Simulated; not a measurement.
# O7Re2P2, PBE: a self-consistent calculation at fixed positions

Program: an electronic-structure code (development build), plane waves with its own PAW datasets. The cell is a known structure type with other elements put in, then strained and with its atoms displaced. It was generated, and needn't be a real material.

## Input

Lengths are in Å, energies in eV and positions fractional. Keys for the starting density, mixing and convergence are left out.

```yaml
crystal:
  lattice:
    - [3.289389, 4.173485, 0.058234]
    - [3.173216, -4.082426, -0.006934]
    - [1.057971, -0.019036, -4.3427]
  atoms:
    - { symbol: O, position: [0.999142, 0.998783, 0.996345] }
    - { symbol: O, position: [0.392461, 0.073324, 0.284533] }
    - { symbol: O, position: [0.916211, 0.607592, 0.711628] }
    - { symbol: O, position: [0.60785, 0.918146, 0.710031] }
    - { symbol: O, position: [0.080193, 0.395016, 0.284269] }
    - { symbol: Re, position: [0.313429, 0.696236, 0.497827] }
    - { symbol: Re, position: [0.696529, 0.307876, 0.493181] }
    - { symbol: P, position: [0.212533, 0.218058, 0.105043] }
    - { symbol: P, position: [0.790876, 0.780635, 0.88987] }
    - { symbol: O, position: [0.402217, 0.406073, 0.773942] }
    - { symbol: O, position: [0.593034, 0.603857, 0.220808] }
kpoints:
  mp_grid: { grid: [4, 4, 4], shift: [0.0, 0.0, 0.5] }
magnetization:
  spin_polarized: false
scf:
  occupations: { method: fermi_dirac }
  lower_state_search: "off"
hamiltonian:
  pseudopotentials: { kind: paw }
  xc: pbe
basis:
  ecutwfc: 420
```

## Result

- Free energy: -27209.8496 eV per cell, -2473.6227 eV per atom (its zero depends on the PAW datasets)
- Energy extrapolated to zero smearing: -27209.7167 eV per cell
- Valence electrons: 82
- k-points at the start of the run: 32
- Spin: not polarised

Electrons near each atom are the smooth valence density's integral over a sphere (radii in Å: O 0.95, Re 1.40, P 1.39). The spheres may overlap, only waves up to 11 Å⁻¹ are summed, and the values aren't ionic charges.

| Atom | Electrons |
|---|---|
| O 1 | 6.07 |
| O 2 | 5.95 |
| O 3 | 5.99 |
| O 4 | 5.95 |
| O 5 | 5.96 |
| Re 6 | 14.19 |
| Re 7 | 14.04 |
| P 8 | 8.68 |
| P 9 | 9.05 |
| O 10 | 5.89 |
| O 11 | 5.90 |

Long-wave Fourier components of the smooth valence density, as its integral over the cell times exp(-iG·r), in electrons:

| h k l | d, Å | Re | Im |
|---|---|---|---|
| 1 0 0 | 5.079 | -9.57 | 0.28 |
| 0 1 0 | 4.929 | -9.19 | 0.74 |
| 0 0 1 | 4.351 | -15.4 | -0.47 |
| 1 -1 0 | 4.126 | -3.62 | 0.72 |
| 1 0 1 | 3.634 | 3.61 | 0.00 |
| 0 1 1 | 3.618 | 2.95 | -0.16 |
| 1 1 0 | 3.144 | 4.14 | -1.00 |
| 1 0 -1 | 3.050 | 16.0 | -0.60 |
| 1 -1 -1 | 3.017 | 22.0 | -1.18 |
| 0 1 -1 | 2.993 | 15.4 | -0.17 |
| 1 -1 1 | 2.971 | 22.1 | 0.67 |
| 1 1 1 | 2.881 | -20.7 | 0.40 |
| 2 -1 0 | 2.550 | 8.90 | -0.93 |
| 2 0 0 | 2.539 | 0.37 | 0.90 |

This state isn't known to be the ground state.
